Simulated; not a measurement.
# Nd2Be2S2O6, r2SCAN: a self-consistent calculation at fixed positions

Program: an electronic-structure code (development build), plane waves with its own PAW datasets. The cell is a known structure type with other elements put in, then strained and with its atoms displaced. It was generated, and needn't be a real material.

## Input

Lengths are in Å, energies in eV and positions fractional. Keys for the starting density, mixing and convergence are left out.

```yaml
crystal:
  lattice:
    - [5.525094, -0.007152, -0.011816]
    - [2.705318, 4.926545, -0.064374]
    - [2.158063, 1.714041, 6.289419]
  atoms:
    - { symbol: Nd, position: [0.738448, 0.123765, 0.168342] }
    - { symbol: Nd, position: [0.266286, 0.869518, 0.831769] }
    - { symbol: Be, position: [0.360193, 0.719157, 0.352132] }
    - { symbol: Be, position: [0.650689, 0.258166, 0.65504] }
    - { symbol: S, position: [0.087951, 0.400291, 0.260828] }
    - { symbol: S, position: [0.933403, 0.59384, 0.738159] }
    - { symbol: O, position: [0.133056, 0.687613, 0.205535] }
    - { symbol: O, position: [0.866596, 0.322795, 0.802428] }
    - { symbol: O, position: [0.33464, 0.096285, 0.255124] }
    - { symbol: O, position: [0.690366, 0.898064, 0.7302] }
    - { symbol: O, position: [0.256868, 0.563207, 0.676642] }
    - { symbol: O, position: [0.742486, 0.43027, 0.3229] }
kpoints:
  mp_grid: { grid: [4, 4, 3], shift: [0.5, 0.0, 0.5] }
magnetization:
  spin_polarized: false
scf:
  occupations: { method: fermi_dirac }
  lower_state_search: standard
hamiltonian:
  pseudopotentials: { kind: paw }
  xc: r2scan
basis:
  ecutwfc: 500
```

## Result

- Free energy: -20090.0273 eV per cell, -1674.1689 eV per atom (its zero depends on the PAW datasets)
- Energy extrapolated to zero smearing: -20089.7103 eV per cell
- Valence electrons: 80
- k-points at the start of the run: 24
- Spin: not polarised

Electrons near each atom are the smooth valence density's integral over a sphere (radii in Å: Nd 1.40, Be 1.31, S 1.32, O 0.95). The spheres may overlap, only waves up to 11 Å⁻¹ are summed, and the values aren't ionic charges.

| Atom | Electrons |
|---|---|
| Nd 1 | 11.76 |
| Nd 2 | 11.70 |
| Be 3 | 1.75 |
| Be 4 | 1.75 |
| S 5 | 7.00 |
| S 6 | 7.47 |
| O 7 | 5.87 |
| O 8 | 5.87 |
| O 9 | 5.90 |
| O 10 | 5.91 |
| O 11 | 5.83 |
| O 12 | 5.75 |

Long-wave Fourier components of the smooth valence density, as its integral over the cell times exp(-iG·r), in electrons:

| h k l | d, Å | Re | Im |
|---|---|---|---|
| 0 0 1 | 6.314 | 6.45 | -0.16 |
| 1 0 0 | 4.776 | 6.61 | -0.03 |
| 0 1 0 | 4.772 | 1.07 | 0.20 |
| 1 1 1 | 4.545 | 12.4 | -0.65 |
| 1 1 0 | 4.414 | 5.62 | 1.08 |
| 0 1 1 | 4.373 | -6.10 | -0.97 |
| 1 0 1 | 4.165 | 5.93 | 0.50 |
| 1 0 -1 | 3.531 | -1.18 | -0.93 |
| 0 1 -1 | 3.416 | 20.7 | 0.32 |
| 1 1 2 | 3.233 | 24.6 | 0.07 |
| 0 0 2 | 3.157 | -34.5 | -0.47 |
| 1 1 -1 | 3.095 | -0.04 | -0.42 |
| 0 1 2 | 3.004 | -0.40 | -1.37 |
| 1 0 2 | 2.868 | -1.34 | 0.39 |

This state isn't known to be the ground state.
